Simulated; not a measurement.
# OH2, B3LYP: a self-consistent calculation at fixed positions

Program: an electronic-structure code (development build), plane waves with its own PAW datasets. The system is an isolated atom, molecule or cluster in a periodic box.

## Input

Lengths are in Å, energies in eV and positions fractional. Keys for the starting density, mixing and convergence are left out.

```yaml
crystal:
  lattice:
    - [13.298684, 0.0, 0.0]
    - [0.0, 12.616133, 0.0]
    - [0.0, 0.0, 12.553912]
  atoms:
    - { symbol: O, position: [0.498245873, 0.47984832, 0.476368682] }
    - { symbol: H, position: [0.550309603, 0.474019295, 0.523631318] }
    - { symbol: H, position: [0.449690397, 0.525980705, 0.519949519] }
kpoints:
  mp_grid: { grid: [1, 1, 1], shift: [0, 0, 0] }
magnetization:
  spin_polarized: false
scf:
  occupations: { method: fermi_dirac }
hamiltonian:
  pseudopotentials: { kind: paw }
  xc: b3lyp
basis:
  ecutwfc: 420
```

## Result

- Free energy: -601.3927 eV per cell, -200.4642 eV per atom (its zero depends on the PAW datasets)
- Valence electrons: 8
- k-points at the start of the run: 1
- Spin: not polarised

Electrons near each atom are the smooth valence density's integral over a sphere (radii in Å: O 0.95, H 0.66). The spheres may overlap, only waves up to 11 Å⁻¹ are summed, and the values aren't ionic charges.

| Atom | Electrons |
|---|---|
| O 1 | 5.96 |
| H 2 | 1.21 |
| H 3 | 0.91 |

Long-wave Fourier components of the smooth valence density, as its integral over the cell times exp(-iG·r), in electrons:

| h k l | d, Å | Re | Im |
|---|---|---|---|
| 1 0 0 | 13.299 | -7.78 | -0.08 |
| 0 1 0 | 12.616 | -7.74 | -0.82 |
| 0 0 1 | 12.554 | -7.73 | -0.78 |
| 1 1 0 | 9.153 | 7.57 | 0.87 |
| 1 -1 0 | 9.153 | 7.50 | -0.73 |
| 1 0 1 | 9.129 | 7.52 | 0.84 |
| 1 0 -1 | 9.129 | 7.53 | -0.70 |
| 0 1 1 | 8.899 | 7.38 | 1.55 |
| 0 1 -1 | 8.899 | 7.60 | 0.03 |
| 1 1 1 | 7.396 | -7.21 | -1.58 |
| 1 1 -1 | 7.396 | -7.43 | -0.11 |
| 1 -1 1 | 7.396 | -7.35 | -0.05 |
| 1 -1 -1 | 7.396 | -7.16 | 1.46 |
| 2 0 0 | 6.649 | 7.17 | 0.14 |

This state isn't known to be the ground state.
